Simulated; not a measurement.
# KI, r2SCAN +U: a self-consistent calculation at fixed positions

Program: an electronic-structure code (development build), plane waves with its own PAW datasets. The cell is a known structure type with other elements put in, then strained and with its atoms displaced. It was generated, and needn't be a real material.

## Input

Lengths are in Å, energies in eV and positions fractional. Keys for the starting density, mixing and convergence are left out.

```yaml
crystal:
  lattice:
    - [4.549946, 0.000257, -0.000641]
    - [0.000257, 4.549848, 0.001375]
    - [-0.000641, 0.001375, 4.54918]
  atoms:
    - { symbol: K, position: [0.032446, 0.954791, 0.021408] }
    - { symbol: I, position: [0.449877, 0.444679, 0.516764] }
kpoints:
  mp_grid: { grid: [4, 4, 4], shift: [0.0, 0.0, 0.0] }
magnetization:
  spin_polarized: false
scf:
  occupations: { method: gaussian, width: 0.0104 }
  lower_state_search: "off"
hamiltonian:
  pseudopotentials: { kind: paw }
  xc: r2scan
  hubbard:
    projectors: all-electron-ortho-atomic
    sites: [{ species: I, l: p, u_eff: 4.97 }]
basis:
  ecutwfc: 500
```

## Result

- Free energy: -9073.1966 eV per cell, -4536.5983 eV per atom (its zero depends on the PAW datasets)
- Energy extrapolated to zero smearing: -9073.1966 eV per cell
- Valence electrons: 26
- k-points at the start of the run: 36
- Spin: not polarised

Electrons near each atom are the smooth valence density's integral over a sphere (radii in Å: K 1.40, I 1.40). The spheres may overlap, only waves up to 11 Å⁻¹ are summed, and the values aren't ionic charges.

| Atom | Electrons |
|---|---|
| K 1 | 7.77 |
| I 2 | 15.19 |

Eigenvalues of the Hubbard occupation matrices (for one spin):

- I 2 5p: 0.97 0.97 0.97

Long-wave Fourier components of the smooth valence density, as its integral over the cell times exp(-iG·r), in electrons:

| h k l | d, Å | Re | Im |
|---|---|---|---|
| 1 0 0 | 4.550 | -6.36 | -5.54 |
| 0 1 0 | 4.550 | -6.35 | -2.75 |
| 0 0 1 | 4.549 | -6.88 | 0.53 |
| 0 1 1 | 3.218 | 15.7 | 3.38 |
| 1 0 -1 | 3.217 | 15.2 | 4.02 |
| 1 1 0 | 3.217 | 13.8 | 7.04 |
| 1 -1 0 | 3.217 | 15.5 | -2.86 |
| 1 0 1 | 3.217 | 15.6 | 0.46 |
| 0 1 -1 | 3.216 | 14.6 | 6.88 |
| 1 -1 -1 | 2.627 | -4.66 | -2.18 |
| 1 1 1 | 2.627 | -3.07 | -4.93 |
| 1 1 -1 | 2.627 | -2.02 | -5.20 |
| 1 -1 1 | 2.626 | -5.15 | -1.38 |
| 2 0 0 | 2.275 | 9.46 | 3.00 |

This state isn't known to be the ground state.
